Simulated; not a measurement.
# I6Tl2P2, a composed functional: a self-consistent calculation at fixed positions

Program: an electronic-structure code (development build), plane waves with its own PAW datasets. The cell is a known structure type with other elements put in, then strained and with its atoms displaced. It was generated, and needn't be a real material.

## Input

Lengths are in Å, energies in eV and positions fractional. Keys for the starting density, mixing and convergence are left out.

```yaml
crystal:
  lattice:
    - [4.559488, 0.027124, -0.06363]
    - [2.236097, -7.356656, 0.04669]
    - [0.163126, 0.12507, -11.325188]
  atoms:
    - { symbol: I, position: [0.922678, 0.130252, 0.737905] }
    - { symbol: I, position: [0.060289, 0.859833, 0.256549] }
    - { symbol: Tl, position: [0.254636, 0.500346, 0.738696] }
    - { symbol: Tl, position: [0.736362, 0.470565, 0.246674] }
    - { symbol: I, position: [0.596015, 0.719402, 0.962792] }
    - { symbol: I, position: [0.340768, 0.299139, 0.442792] }
    - { symbol: I, position: [0.377641, 0.283679, 0.079369] }
    - { symbol: I, position: [0.638497, 0.701613, 0.539629] }
    - { symbol: P, position: [0.020589, 0.993732, 0.995952] }
    - { symbol: P, position: [0.028445, 0.0166, 0.497834] }
kpoints:
  mp_grid: { grid: [4, 3, 2], shift: [0.0, 0.5, 0.0] }
magnetization:
  spin_polarized: false
scf:
  occupations: { method: fermi_dirac }
  lower_state_search: "off"
hamiltonian:
  pseudopotentials: { kind: paw }
  xc: { exchange: r2scan, correlation: pbesol }
basis:
  ecutwfc: 500
```

## Result

- Free energy: -69695.1022 eV per cell, -6969.5102 eV per atom (its zero depends on the PAW datasets)
- Energy extrapolated to zero smearing: -69695.0199 eV per cell
- Valence electrons: 138
- k-points at the start of the run: 14
- Spin: not polarised

Electrons near each atom are the smooth valence density's integral over a sphere (radii in Å: I 1.40, Tl 1.40, P 1.39). The spheres may overlap, only waves up to 11 Å⁻¹ are summed, and the values aren't ionic charges.

| Atom | Electrons |
|---|---|
| I 1 | 15.02 |
| I 2 | 15.01 |
| Tl 3 | 11.11 |
| Tl 4 | 11.15 |
| I 5 | 14.99 |
| I 6 | 15.00 |
| I 7 | 15.04 |
| I 8 | 15.02 |
| P 9 | 3.76 |
| P 10 | 3.80 |

Long-wave Fourier components of the smooth valence density, as its integral over the cell times exp(-iG·r), in electrons:

| h k l | d, Å | Re | Im |
|---|---|---|---|
| 0 0 1 | 11.320 | -3.41 | -5.78 |
| 0 1 0 | 7.369 | -9.47 | -1.59 |
| 0 1 -1 | 6.237 | 1.02 | -0.17 |
| 0 1 1 | 6.116 | 3.88 | 3.55 |
| 0 0 2 | 5.660 | 1.74 | -5.70 |
| 0 1 -2 | 4.536 | 1.81 | 5.30 |
| 0 1 2 | 4.443 | -7.75 | 8.69 |
| 1 0 0 | 4.369 | -7.33 | -2.30 |
| 1 1 0 | 4.340 | 4.63 | -0.56 |
| 1 0 1 | 4.122 | -9.67 | 2.72 |
| 1 1 1 | 4.081 | 8.49 | 1.14 |
| 1 0 -1 | 4.031 | -0.48 | -1.77 |
| 1 1 -1 | 4.025 | -4.25 | -2.70 |
| 0 0 3 | 3.773 | 1.02 | -6.10 |

This state isn't known to be the ground state.
